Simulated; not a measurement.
# Mn2Bi2, ωPBEh: a self-consistent calculation at fixed positions

Program: an electronic-structure code (development build), plane waves with its own PAW datasets. The cell is strained, with displaced atoms. It was generated, and needn't be a real material.

## Input

Lengths are in Å, energies in eV and positions fractional. Keys for the starting density, mixing and convergence are left out.

```yaml
crystal:
  lattice:
    - [4.349323, -0.058743, -0.083081]
    - [-2.225534, 3.790115, 0.011851]
    - [-0.118245, -0.048793, 6.074118]
  atoms:
    - { symbol: Mn, position: [0.053555, 0.015524, 0.024069], spin: 4.5 }
    - { symbol: Mn, position: [0.031108, 0.01659, 0.51554], spin: 4.5 }
    - { symbol: Bi, position: [0.37497, 0.700289, 0.262913] }
    - { symbol: Bi, position: [0.665448, 0.321888, 0.71956] }
kpoints:
  mp_grid: { grid: [3, 3, 2], shift: [0, 0, 0] }
magnetization:
  spin_polarized: true
scf:
  occupations: { method: gaussian, width: 0.0177 }
hamiltonian:
  pseudopotentials: { kind: paw }
  xc: wpbeh
basis:
  ecutwfc: 420
```

## Result

The hybrid ran on the mesh above. Its free energy and density were then corrected to a 5×5×3 mesh, by adding the change that a PBE run showed between the two meshes.

- Free energy: -32573.0077 eV per cell, -8143.2519 eV per atom (its zero depends on the PAW datasets)
- Valence electrons: 60
- k-points at the start of the run: 10
- Spin: collinear
- Total spin moment of the cell: about 8.2 μB

Electrons near each atom are the smooth valence density's integral over a sphere (radii in Å: Mn 1.40, Bi 1.40). The spheres may overlap, only waves up to 11 Å⁻¹ are summed, and the values aren't ionic charges. The spin moments are the program's own, from other spheres that don't overlap.

| Atom | Electrons | Spin moment, μB |
|---|---|---|
| Mn 1 | 13.89 | 4.33 |
| Mn 2 | 14.11 | 4.13 |
| Bi 3 | 12.96 | -0.17 |
| Bi 4 | 12.97 | -0.14 |

Long-wave Fourier components of the smooth valence density, as the integral over the cell of the density times exp(-iG·r), in electrons:

| h k l | d, Å | Re | Im |
|---|---|---|---|
| 0 0 1 | 6.070 | -3.52 | -0.90 |
| 1 -1 0 | 3.808 | 13.0 | -3.24 |
| 0 1 0 | 3.759 | 15.8 | -1.82 |
| 1 0 0 | 3.718 | 10.4 | -4.56 |
| 1 -1 -1 | 3.264 | -13.6 | 0.51 |
| 1 0 -1 | 3.231 | 14.3 | -3.60 |
| 0 1 -1 | 3.220 | -14.7 | 2.50 |
| 1 -1 1 | 3.189 | 14.9 | -2.09 |
| 0 1 1 | 3.172 | 16.1 | -0.72 |
| 1 0 1 | 3.114 | -12.3 | -1.07 |
| 0 0 2 | 3.035 | 4.75 | -6.81 |
| 1 -1 -2 | 2.404 | 26.0 | 0.06 |
| 1 0 -2 | 2.401 | 21.9 | -1.31 |
| 0 1 -2 | 2.381 | 24.3 | 1.35 |

This state isn't known to be the ground state. The atoms' spin moments are those before the correction to the finer mesh.
